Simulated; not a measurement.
# Bi2K2F12, r2SCAN: a self-consistent calculation at fixed positions

Program: an electronic-structure code (development build), plane waves with its own PAW datasets. The cell matches entry 1537394 of the Crystallography Open Database, at 1.038 times its volume per atom.

## Input

Lengths are in Å, energies in eV and positions fractional. Keys for the starting density, mixing and convergence are left out.

```yaml
crystal:
  lattice:
    - [5.314248, 0.0, 0.0]
    - [0.0, 5.314248, 0.0]
    - [0.0, 0.0, 10.197118]
  atoms:
    - { symbol: Bi, position: [0.0, 0.0, 0.25] }
    - { symbol: Bi, position: [0.0, 0.0, 0.75] }
    - { symbol: K, position: [0.5, 0.5, 0.0] }
    - { symbol: K, position: [0.5, 0.5, 0.5] }
    - { symbol: F, position: [0.29, 0.71, 0.25] }
    - { symbol: F, position: [0.71, 0.71, 0.75] }
    - { symbol: F, position: [0.71, 0.29, 0.25] }
    - { symbol: F, position: [0.29, 0.29, 0.75] }
    - { symbol: F, position: [0.28, 0.13, 0.11] }
    - { symbol: F, position: [0.13, 0.72, 0.89] }
    - { symbol: F, position: [0.72, 0.87, 0.11] }
    - { symbol: F, position: [0.87, 0.28, 0.89] }
    - { symbol: F, position: [0.72, 0.13, 0.61] }
    - { symbol: F, position: [0.87, 0.72, 0.39] }
    - { symbol: F, position: [0.28, 0.87, 0.61] }
    - { symbol: F, position: [0.13, 0.28, 0.39] }
kpoints:
  mp_grid: { grid: [4, 4, 2], shift: [0.5, 0.5, 0.0] }
magnetization:
  spin_polarized: false
scf:
  occupations: { method: fermi_dirac }
  lower_state_search: "off"
hamiltonian:
  pseudopotentials: { kind: paw }
  xc: r2scan
basis:
  ecutwfc: 500
```

## Result

- Free energy: -37623.5134 eV per cell, -2351.4696 eV per atom (its zero depends on the PAW datasets)
- Energy extrapolated to zero smearing: -37623.5122 eV per cell
- Valence electrons: 132
- k-points at the start of the run: 6
- Spin: not polarised

Electrons near each atom are the smooth valence density's integral over a sphere (radii in Å: Bi 1.40, K 1.40, F 0.96). The spheres may overlap, only waves up to 11 Å⁻¹ are summed, and the values aren't ionic charges.

| Atom | Electrons |
|---|---|
| Bi 1 | 12.51 |
| Bi 2 | 12.51 |
| K 3 | 7.84 |
| K 4 | 7.84 |
| F 5 | 6.62 |
| F 6 | 6.62 |
| F 7 | 6.62 |
| F 8 | 6.62 |
| F 9 | 6.63 |
| F 10 | 6.63 |
| F 11 | 6.63 |
| F 12 | 6.63 |
| F 13 | 6.63 |
| F 14 | 6.63 |
| F 15 | 6.63 |
| F 16 | 6.63 |

Long-wave Fourier components of the smooth valence density, as its integral over the cell times exp(-iG·r), in electrons:

| h k l | d, Å | Re | Im |
|---|---|---|---|
| 0 1 0 | 5.314 | 15.0 | 0.00 |
| 1 0 0 | 5.314 | 15.0 | 0.00 |
| 0 0 2 | 5.099 | -24.6 | 0.00 |
| 1 1 0 | 3.758 | 25.9 | 0.00 |
| 1 -1 0 | 3.758 | 25.9 | 0.00 |
| 0 1 2 | 3.679 | -21.9 | -20.6 |
| 0 1 -2 | 3.679 | -21.9 | 20.6 |
| 1 0 2 | 3.679 | -21.9 | 20.6 |
| 1 0 -2 | 3.679 | -21.9 | -20.6 |
| 1 1 1 | 3.526 | 0.00 | -0.58 |
| 1 1 -1 | 3.526 | 0.00 | 0.58 |
| 1 -1 1 | 3.526 | 0.00 | 0.58 |
| 1 -1 -1 | 3.526 | 0.00 | -0.58 |
| 1 1 2 | 3.025 | -7.58 | 0.00 |

This state isn't known to be the ground state.
